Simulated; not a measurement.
# Fe2Se4, r2SCAN with spin-orbit coupling: a self-consistent calculation at fixed positions

Program: an electronic-structure code (development build), plane waves with its own PAW datasets. The cell is a known structure type with other elements put in, then strained and with its atoms displaced. It was generated, and needn't be a real material.

## Input

Lengths are in Å, energies in eV and positions fractional. Keys for the starting density, mixing and convergence are left out.

```yaml
crystal:
  lattice:
    - [5.787838, 0.096048, -0.106093]
    - [0.096048, 5.741045, 0.072534]
    - [-0.074751, 0.051106, 4.016202]
  atoms:
    - { symbol: Fe, position: [0.01157, 0.98867, 0.984508] }
    - { symbol: Fe, position: [0.534277, 0.544541, 0.514055] }
    - { symbol: Se, position: [0.299665, 0.270518, 0.956528] }
    - { symbol: Se, position: [0.179256, 0.807152, 0.436179] }
    - { symbol: Se, position: [0.69006, 0.71567, 0.996478] }
    - { symbol: Se, position: [0.79279, 0.213991, 0.470845] }
kpoints:
  mp_grid: { grid: [3, 3, 5], shift: [0.5, 0.0, 0.0] }
magnetization:
  noncollinear: true
  spin_orbit: true
scf:
  occupations: { method: cold, width: 0.0243 }
hamiltonian:
  pseudopotentials: { kind: paw_fr }
  xc: r2scan
basis:
  ecutwfc: 500
```

## Result

- Free energy: -30866.4837 eV per cell, -5144.4140 eV per atom (its zero depends on the PAW datasets)
- Energy extrapolated to zero smearing: -30866.4837 eV per cell
- Valence electrons: 96
- k-points at the start of the run: 23
- Spin: spinor wavefunctions, with every site's spin moment under 0.01 μB

Electrons near each atom are the smooth valence density's integral over a sphere (radii in Å: Fe 1.40, Se 1.40). The spheres may overlap, only waves up to 11 Å⁻¹ are summed, and the values aren't ionic charges.

| Atom | Electrons |
|---|---|
| Fe 1 | 15.68 |
| Fe 2 | 15.52 |
| Se 3 | 14.80 |
| Se 4 | 14.98 |
| Se 5 | 14.95 |
| Se 6 | 14.85 |

Long-wave Fourier components of the smooth valence density, as its integral over the cell times exp(-iG·r), in electrons:

| h k l | d, Å | Re | Im |
|---|---|---|---|
| 1 0 0 | 5.782 | 0.60 | 2.57 |
| 0 1 0 | 5.737 | 3.83 | 4.19 |
| 1 1 0 | 4.144 | 28.0 | -7.42 |
| 0 0 1 | 4.013 | 0.75 | -1.11 |
| 1 -1 0 | 4.005 | 30.7 | -4.40 |
| 1 0 -1 | 3.357 | 7.95 | -1.23 |
| 0 1 1 | 3.330 | 17.9 | -3.50 |
| 0 1 -1 | 3.249 | 8.62 | 1.26 |
| 1 0 1 | 3.240 | 8.86 | -8.00 |
| 1 -1 -1 | 2.900 | 37.8 | -10.1 |
| 1 1 -1 | 2.894 | -36.4 | 10.2 |
| 2 0 0 | 2.891 | -10.9 | -10.2 |
| 1 1 1 | 2.871 | -36.9 | -3.51 |
| 0 2 0 | 2.869 | -16.7 | -3.72 |

A later search on this cell and these settings reached a state 349 meV per atom lower, so the state above isn't the ground state.
